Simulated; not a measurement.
# Li2Rh2F12, LDA: a self-consistent calculation at fixed positions

Program: an electronic-structure code (development build), plane waves with its own PAW datasets. The cell is a slab in vacuum. It was generated, and needn't be a real material.

## Input

Lengths are in Å, energies in eV and positions fractional. Keys for the starting density, mixing and convergence are left out.

```yaml
crystal:
  lattice:
    - [4.836021, 0.0, 0.0]
    - [-2.240974, -4.831949, 0.0]
    - [0.0, 0.0, 24.4588791]
  atoms:
    - { symbol: Li, position: [0.771299, 0.41541, 0.44448349] }
    - { symbol: Li, position: [0.08696, 0.10198, 0.5943483] }
    - { symbol: Rh, position: [0.991388, 0.999496, 0.34988419] }
    - { symbol: Rh, position: [0.405358, 0.718276, 0.52502422] }
    - { symbol: F, position: [0.609081, 0.558688, 0.50295573] }
    - { symbol: F, position: [0.21858, 0.741386, 0.34752206] }
    - { symbol: F, position: [0.772295, 0.757352, 0.38645271] }
    - { symbol: F, position: [0.117283, 0.458394, 0.55778744] }
    - { symbol: F, position: [0.176479, 0.62415, 0.45338783] }
    - { symbol: F, position: [0.509465, 0.354115, 0.6184187] }
    - { symbol: F, position: [0.812447, 0.231709, 0.36433287] }
    - { symbol: F, position: [0.208473, 0.967184, 0.54579209] }
    - { symbol: F, position: [0.648684, 0.045454, 0.47791503] }
    - { symbol: F, position: [0.981322, 0.772174, 0.65247794] }
    - { symbol: F, position: [0.286326, 0.142359, 0.41606515] }
    - { symbol: F, position: [0.636509, 0.906441, 0.57593413] }
kpoints:
  mp_grid: { grid: [4, 4, 1], shift: [0.5, 0.5, 0.0] }
magnetization:
  spin_polarized: false
scf:
  occupations: { method: cold, width: 0.0346 }
  lower_state_search: "off"
hamiltonian:
  pseudopotentials: { kind: paw }
  xc: lda
efield:
  axis: 3
  dipole_correction: true
  amplitude: -0.168
basis:
  ecutwfc: 420
```

## Result

- Free energy: -22467.7667 eV per cell, -1404.2354 eV per atom (its zero depends on the PAW datasets)
- Energy extrapolated to zero smearing: -22467.7672 eV per cell
- Valence electrons: 124
- k-points at the start of the run: 8
- Spin: not polarised

Electrons near each atom are the smooth valence density's integral over a sphere (radii in Å: Li 1.40, Rh 1.40, F 0.96). The spheres may overlap, only waves up to 11 Å⁻¹ are summed, and the values aren't ionic charges.

| Atom | Electrons |
|---|---|
| Li 1 | 3.45 |
| Li 2 | 4.22 |
| Rh 3 | 17.51 |
| Rh 4 | 18.56 |
| F 5 | 6.88 |
| F 6 | 6.57 |
| F 7 | 6.99 |
| F 8 | 6.77 |
| F 9 | 6.63 |
| F 10 | 6.43 |
| F 11 | 6.68 |
| F 12 | 6.68 |
| F 13 | 6.62 |
| F 14 | 6.37 |
| F 15 | 6.52 |
| F 16 | 6.78 |

Long-wave Fourier components of the smooth valence density, as the integral over the cell of the density times exp(-iG·r), in electrons:

| h k l | d, Å | Re | Im |
|---|---|---|---|
| 0 0 1 | 24.459 | -101 | -14.0 |
| 0 0 2 | 12.229 | 47.2 | 14.0 |
| 0 0 3 | 8.153 | 1.16 | 1.70 |
| 0 0 4 | 6.115 | -18.2 | -21.3 |
| 0 0 5 | 4.892 | 4.91 | 30.3 |
| 0 1 0 | 4.832 | 13.6 | 21.7 |
| 0 1 1 | 4.740 | -9.05 | -30.1 |
| 0 1 -1 | 4.740 | -5.84 | -6.66 |
| 0 1 2 | 4.494 | -2.72 | 25.0 |
| 0 1 -2 | 4.494 | -9.06 | -1.95 |
| 1 0 0 | 4.387 | 3.90 | -7.11 |
| 1 0 1 | 4.318 | 6.41 | -5.85 |
| 1 0 -1 | 4.318 | 1.55 | 20.7 |
| 1 -1 0 | 4.261 | 3.16 | 5.29 |

This state isn't known to be the ground state.
